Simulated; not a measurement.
# Ir6Sn5B2, r2SCAN: a self-consistent calculation at fixed positions

Program: an electronic-structure code (development build), plane waves with its own PAW datasets. The cell is a slab in vacuum. It was generated, and needn't be a real material.

## Input

Lengths are in Å, energies in eV and positions fractional. Keys for the starting density, mixing and convergence are left out.

```yaml
crystal:
  lattice:
    - [6.599768, 0.0, 0.0]
    - [-2.914844, 5.664533, 0.0]
    - [0.0, 0.0, 21.45511533]
  atoms:
    - { symbol: Ir, position: [0.181094, 0.956859, 0.59742202] }
    - { symbol: Ir, position: [0.73106, 0.745039, 0.46428797] }
    - { symbol: Ir, position: [0.964369, 0.219685, 0.59860632] }
    - { symbol: Ir, position: [0.251451, 0.992544, 0.46502282] }
    - { symbol: Ir, position: [0.697931, 0.703615, 0.60382408] }
    - { symbol: Ir, position: [0.984552, 0.249483, 0.46229685] }
    - { symbol: Sn, position: [0.338516, 0.661516, 0.39617592] }
    - { symbol: Sn, position: [0.675479, 0.321204, 0.39724313] }
    - { symbol: Sn, position: [0.971368, 0.579505, 0.53473081] }
    - { symbol: Sn, position: [0.586723, 0.967342, 0.5341039] }
    - { symbol: Sn, position: [0.387024, 0.36138, 0.53268847] }
    - { symbol: B, position: [0.972931, 0.962043, 0.53542968] }
    - { symbol: B, position: [0.018455, 0.020992, 0.39767673] }
kpoints:
  mp_grid: { grid: [3, 3, 1], shift: [0.5, 0.5, 0.0] }
magnetization:
  spin_polarized: false
scf:
  occupations: { method: gaussian, width: 0.0207 }
  lower_state_search: "off"
hamiltonian:
  pseudopotentials: { kind: paw }
  xc: r2scan
efield:
  axis: 3
  dipole_correction: true
basis:
  ecutwfc: 500
```

## Result

- Free energy: -102189.5978 eV per cell, -7860.7383 eV per atom (its zero depends on the PAW datasets)
- Energy extrapolated to zero smearing: -102189.5956 eV per cell
- Valence electrons: 178
- k-points at the start of the run: 5
- Spin: not polarised

Electrons near each atom are the smooth valence density's integral over a sphere (radii in Å: Ir 1.40, Sn 1.40, B 1.15). The spheres may overlap, only waves up to 11 Å⁻¹ are summed, and the values aren't ionic charges.

| Atom | Electrons |
|---|---|
| Ir 1 | 16.23 |
| Ir 2 | 16.18 |
| Ir 3 | 16.01 |
| Ir 4 | 16.17 |
| Ir 5 | 15.93 |
| Ir 6 | 16.19 |
| Sn 7 | 12.09 |
| Sn 8 | 12.11 |
| Sn 9 | 12.53 |
| Sn 10 | 12.49 |
| Sn 11 | 12.40 |
| B 12 | 3.46 |
| B 13 | 2.56 |

Long-wave Fourier components of the smooth valence density, as its integral over the cell times exp(-iG·r), in electrons:

| h k l | d, Å | Re | Im |
|---|---|---|---|
| 0 0 1 | 21.455 | -158 | 9.22 |
| 0 0 2 | 10.728 | 106 | -14.3 |
| 0 0 3 | 7.152 | -43.7 | 13.0 |
| 1 0 0 | 5.868 | 14.2 | 6.35 |
| 0 1 0 | 5.665 | 13.8 | 2.90 |
| 1 0 1 | 5.660 | -15.4 | 5.37 |
| 1 0 -1 | 5.660 | -10.4 | -15.7 |
| 1 -1 0 | 5.532 | 14.9 | 1.77 |
| 0 1 1 | 5.477 | -15.9 | 6.38 |
| 0 1 -1 | 5.477 | -10.1 | -10.6 |
| 0 0 4 | 5.364 | -5.58 | -5.96 |
| 1 -1 1 | 5.357 | -12.2 | 10.8 |
| 1 -1 -1 | 5.357 | -14.3 | -13.2 |
| 1 0 2 | 5.148 | 12.7 | -13.1 |

This state isn't known to be the ground state.
